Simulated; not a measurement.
# AlAsPd4, r2SCAN: a self-consistent calculation at fixed positions

Program: an electronic-structure code (development build), plane waves with its own PAW datasets. The cell is a known structure type with other elements put in, at an estimated volume. It was generated, and needn't be a real material.

## Input

Lengths are in Å, energies in eV and positions fractional. Keys for the starting density, mixing and convergence are left out.

```yaml
crystal:
  lattice:
    - [-2.72505138, 2.72505138, 3.69272257]
    - [2.72505138, -2.72505138, 3.69272257]
    - [2.72505138, 2.72505138, -3.69272257]
  atoms:
    - { symbol: Al, position: [0.0, 0.0, 0.0] }
    - { symbol: As, position: [0.25, 0.75, 0.5] }
    - { symbol: Pd, position: [0.389, 0.35, 0.503] }
    - { symbol: Pd, position: [0.65, 0.153, 0.039] }
    - { symbol: Pd, position: [0.847, 0.886, 0.497] }
    - { symbol: Pd, position: [0.114, 0.611, 0.961] }
kpoints:
  mp_grid: { grid: [4, 4, 5], shift: [0.0, 0.0, 0.5] }
magnetization:
  spin_polarized: false
scf:
  occupations: { method: gaussian, width: 0.1203 }
  lower_state_search: "off"
hamiltonian:
  pseudopotentials: { kind: paw }
  xc: r2scan
basis:
  ecutwfc: 500
```

## Result

- Free energy: -33346.9620 eV per cell, -5557.8270 eV per atom (its zero depends on the PAW datasets)
- Energy extrapolated to zero smearing: -33346.9590 eV per cell
- Valence electrons: 90
- k-points at the start of the run: 42
- Spin: not polarised

Electrons near each atom are the smooth valence density's integral over a sphere (radii in Å: Al 1.40, As 1.40, Pd 1.40). The spheres may overlap, only waves up to 11 Å⁻¹ are summed, and the values aren't ionic charges.

| Atom | Electrons |
|---|---|
| Al 1 | 3.73 |
| As 2 | 14.67 |
| Pd 3 | 17.42 |
| Pd 4 | 17.42 |
| Pd 5 | 17.42 |
| Pd 6 | 17.42 |

Long-wave Fourier components of the smooth valence density, as its integral over the cell times exp(-iG·r), in electrons:

| h k l | d, Å | Re | Im |
|---|---|---|---|
| 0 1 0 | 4.385 | 1.10 | 7.40 |
| 0 1 -1 | 4.385 | 1.09 | -7.40 |
| 1 0 0 | 4.385 | 1.09 | -7.40 |
| 1 0 -1 | 4.385 | 1.09 | 7.40 |
| 0 0 1 | 3.854 | -11.2 | 0.00 |
| 1 -1 0 | 3.854 | -11.2 | 0.00 |
| 1 1 -1 | 3.693 | -5.53 | 0.00 |
| 1 -1 1 | 2.725 | -32.2 | 0.00 |
| 1 -1 -1 | 2.725 | -32.2 | 0.00 |
| 0 2 -1 | 2.666 | 9.49 | -41.4 |
| 1 1 0 | 2.666 | 9.49 | 41.4 |
| 1 1 -2 | 2.666 | 9.49 | 41.4 |
| 2 0 -1 | 2.666 | 9.48 | -41.4 |
| 0 1 1 | 2.315 | -6.06 | -11.3 |

This state isn't known to be the ground state.
